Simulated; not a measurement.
# Ru2S4, PBE with spin-orbit coupling: a self-consistent calculation at fixed positions

Program: an electronic-structure code (development build), plane waves with its own PAW datasets. The cell is a known structure type with other elements put in, at an estimated volume. It was generated, and needn't be a real material.

## Input

Lengths are in Å, energies in eV and positions fractional. Keys for the starting density, mixing and convergence are left out.

```yaml
crystal:
  lattice:
    - [0.0, 0.0, 5.4585695]
    - [4.51024726, -2.79785509, 2.72928425]
    - [4.51024726, 2.79785509, -2.72928425]
  atoms:
    - { symbol: Ru, position: [0.25, 0.0, 0.0], spin: 2, spin_axis: [0.75571, 0.46879, -0.45731] }
    - { symbol: Ru, position: [0.75, 0.0, 0.0], spin: 2, spin_axis: [0.75571, 0.46879, -0.45731] }
    - { symbol: S, position: [0.21163, 0.91179, 0.33505] }
    - { symbol: S, position: [0.78837, 0.08821, 0.66495] }
    - { symbol: S, position: [0.28837, 0.33505, 0.91179] }
    - { symbol: S, position: [0.71163, 0.66495, 0.08821] }
kpoints:
  mp_grid: { grid: [5, 4, 4], shift: [0.5, 0.5, 0.5] }
magnetization:
  noncollinear: true
  spin_orbit: true
scf:
  occupations: { method: fermi_dirac, width: 0.0438 }
hamiltonian:
  pseudopotentials: { kind: paw_fr }
  xc: pbe
basis:
  ecutwfc: 420
```

## Result

- Free energy: -15368.8303 eV per cell, -2561.4717 eV per atom (its zero depends on the PAW datasets)
- Energy extrapolated to zero smearing: -15368.8121 eV per cell
- Valence electrons: 56
- k-points at the start of the run: 40
- Spin: spinor wavefunctions, with every site's spin moment under 0.01 μB

Electrons near each atom are the smooth valence density's integral over a sphere (radii in Å: Ru 1.40, S 1.32). The spheres may overlap, only waves up to 11 Å⁻¹ are summed, and the values aren't ionic charges.

| Atom | Electrons |
|---|---|
| Ru 1 | 16.05 |
| Ru 2 | 16.05 |
| S 3 | 5.68 |
| S 4 | 5.68 |
| S 5 | 5.68 |
| S 6 | 5.68 |

Long-wave Fourier components of the smooth valence density, as its integral over the cell times exp(-iG·r), in electrons:

| h k l | d, Å | Re | Im |
|---|---|---|---|
| 0 0 1 | 4.755 | 28.5 | 0.00 |
| 0 1 0 | 4.755 | 28.5 | 0.00 |
| 0 1 1 | 4.510 | 25.3 | 0.00 |
| 1 1 1 | 2.953 | -9.74 | 0.00 |
| 1 -1 -1 | 2.953 | 9.74 | 0.00 |
| 1 0 -2 | 2.953 | -9.74 | 0.00 |
| 1 2 0 | 2.953 | 9.74 | 0.00 |
| 0 1 -1 | 2.798 | 10.1 | 0.00 |
| 2 1 -1 | 2.729 | -8.98 | 0.00 |
| 0 1 2 | 2.649 | 15.6 | 0.00 |
| 0 2 1 | 2.649 | 15.6 | 0.00 |
| 1 0 1 | 2.400 | -2.19 | 0.00 |
| 1 -1 0 | 2.400 | 2.19 | 0.00 |
| 1 1 -2 | 2.400 | -2.20 | 0.00 |

This state isn't known to be the ground state.
